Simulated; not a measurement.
# Ag4Hg2S4, a composed functional: a self-consistent calculation at fixed positions

Program: an electronic-structure code (development build), plane waves with its own PAW datasets. The cell matches entry 9009717 of the Crystallography Open Database, at 1.019 times its volume per atom.

## Input

Lengths are in Å, energies in eV and positions fractional. Keys for the starting density, mixing and convergence are left out.

```yaml
crystal:
  lattice:
    - [4.06473, 0.0, 0.0]
    - [0.0, 8.055198, 0.0]
    - [-1.949479, 0.0, 6.329031]
  atoms:
    - { symbol: Ag, position: [0.6297, 0.1511, 0.4081] }
    - { symbol: Ag, position: [0.3703, 0.6511, 0.0919] }
    - { symbol: Ag, position: [0.3703, 0.8489, 0.5919] }
    - { symbol: Ag, position: [0.6297, 0.3489, 0.9081] }
    - { symbol: Hg, position: [0.0, 0.0, 0.0] }
    - { symbol: Hg, position: [0.0, 0.5, 0.5] }
    - { symbol: S, position: [0.2014, 0.3705, 0.2338] }
    - { symbol: S, position: [0.7986, 0.8705, 0.2662] }
    - { symbol: S, position: [0.7986, 0.6295, 0.7662] }
    - { symbol: S, position: [0.2014, 0.1295, 0.7338] }
kpoints:
  mp_grid: { grid: [5, 3, 3], shift: [0.5, 0.5, 0.0] }
magnetization:
  spin_polarized: false
scf:
  occupations: { method: methfessel_paxton, width: 0.0351 }
  lower_state_search: "off"
hamiltonian:
  pseudopotentials: { kind: paw }
  xc: { exchange: r2scan, correlation: pbe }
basis:
  ecutwfc: 500
```

## Result

- Free energy: -61691.6957 eV per cell, -6169.1696 eV per atom (its zero depends on the PAW datasets)
- Energy extrapolated to zero smearing: -61691.6957 eV per cell
- Valence electrons: 140
- k-points at the start of the run: 16
- Spin: not polarised

Electrons near each atom are the smooth valence density's integral over a sphere (radii in Å: Ag 1.40, Hg 1.40, S 1.32). The spheres may overlap, only waves up to 11 Å⁻¹ are summed, and the values aren't ionic charges.

| Atom | Electrons |
|---|---|
| Ag 1 | 17.98 |
| Ag 2 | 17.98 |
| Ag 3 | 17.98 |
| Ag 4 | 17.98 |
| Hg 5 | 18.62 |
| Hg 6 | 18.62 |
| S 7 | 5.38 |
| S 8 | 5.38 |
| S 9 | 5.38 |
| S 10 | 5.38 |

Long-wave Fourier components of the smooth valence density, as its integral over the cell times exp(-iG·r), in electrons:

| h k l | d, Å | Re | Im |
|---|---|---|---|
| 0 1 1 | 4.977 | 0.28 | 0.00 |
| 0 1 -1 | 4.977 | 0.28 | 0.00 |
| 0 2 0 | 4.028 | 10.1 | 0.00 |
| 1 0 0 | 3.885 | -6.25 | 0.00 |
| 1 1 0 | 3.499 | 23.9 | 0.00 |
| 1 -1 0 | 3.499 | -23.9 | 0.00 |
| 1 1 -1 | 3.477 | 24.7 | 0.00 |
| 1 -1 -1 | 3.477 | 24.7 | 0.00 |
| 0 2 1 | 3.398 | -15.7 | 0.00 |
| 0 2 -1 | 3.398 | 15.7 | 0.00 |
| 0 0 2 | 3.164 | 36.0 | 0.00 |
| 0 1 2 | 2.945 | 35.7 | 0.00 |
| 0 1 -2 | 2.945 | -35.7 | 0.00 |
| 1 0 -2 | 2.908 | 42.5 | 0.00 |

This state isn't known to be the ground state.
